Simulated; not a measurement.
# Sr2As4Ge4, a composed functional: a self-consistent calculation at fixed positions

Program: an electronic-structure code (development build), plane waves with its own PAW datasets. The cell is a known structure type with other elements put in, then strained and with its atoms displaced. It was generated, and needn't be a real material.

## Input

Lengths are in Å, energies in eV and positions fractional. Keys for the starting density, mixing and convergence are left out.

```yaml
crystal:
  lattice:
    - [2.016823, 3.513493, -0.005929]
    - [-2.020402, 3.515559, -0.006756]
    - [0.003595, -0.03186, 17.558305]
  atoms:
    - { symbol: Sr, position: [0.006997, 0.99465, 0.499998] }
    - { symbol: Sr, position: [0.006516, 0.991136, 0.998775] }
    - { symbol: As, position: [0.68766, 0.652088, 0.329604] }
    - { symbol: As, position: [0.333346, 0.340759, 0.828016] }
    - { symbol: As, position: [0.669217, 0.656548, 0.174026] }
    - { symbol: As, position: [0.341707, 0.312193, 0.669597] }
    - { symbol: Ge, position: [0.337592, 0.323716, 0.39395] }
    - { symbol: Ge, position: [0.668772, 0.649609, 0.891073] }
    - { symbol: Ge, position: [0.325385, 0.329192, 0.100984] }
    - { symbol: Ge, position: [0.630508, 0.71312, 0.610755] }
kpoints:
  mp_grid: { grid: [5, 5, 1], shift: [0.5, 0.5, 0.5] }
magnetization:
  spin_polarized: false
scf:
  occupations: { method: fermi_dirac }
  lower_state_search: "off"
hamiltonian:
  pseudopotentials: { kind: paw }
  xc: { exchange: { rpbe: 0.75, rpw86: 0.25 }, correlation: lda }
basis:
  ecutwfc: 420
```

## Result

- Free energy: -44197.9628 eV per cell, -4419.7963 eV per atom (its zero depends on the PAW datasets)
- Energy extrapolated to zero smearing: -44197.9337 eV per cell
- Valence electrons: 136
- k-points at the start of the run: 13
- Spin: not polarised

Electrons near each atom are the smooth valence density's integral over a sphere (radii in Å: Sr 1.40, As 1.40, Ge 1.40). The spheres may overlap, only waves up to 11 Å⁻¹ are summed, and the values aren't ionic charges.

| Atom | Electrons |
|---|---|
| Sr 1 | 8.18 |
| Sr 2 | 8.17 |
| As 3 | 14.01 |
| As 4 | 14.01 |
| As 5 | 13.92 |
| As 6 | 14.06 |
| Ge 7 | 13.02 |
| Ge 8 | 13.04 |
| Ge 9 | 12.98 |
| Ge 10 | 13.08 |

Long-wave Fourier components of the smooth valence density, as its integral over the cell times exp(-iG·r), in electrons:

| h k l | d, Å | Re | Im |
|---|---|---|---|
| 0 0 1 | 17.558 | -0.12 | 0.81 |
| 0 0 2 | 8.779 | -1.39 | 0.41 |
| 0 0 3 | 5.853 | 1.61 | -0.36 |
| 0 0 4 | 4.390 | -46.8 | -0.42 |
| 1 1 0 | 3.514 | -33.3 | -0.92 |
| 0 0 5 | 3.512 | 1.26 | -4.45 |
| 0 1 0 | 3.502 | -30.3 | -0.74 |
| 1 0 0 | 3.499 | -33.0 | -0.89 |
| 1 1 -1 | 3.449 | 12.9 | -0.57 |
| 1 1 1 | 3.444 | -9.24 | -0.23 |
| 0 1 -1 | 3.436 | -13.6 | -3.21 |
| 0 1 1 | 3.433 | 6.04 | 1.75 |
| 1 0 -1 | 3.433 | -10.2 | 3.44 |
| 1 0 1 | 3.431 | 13.9 | -2.93 |

This state isn't known to be the ground state.
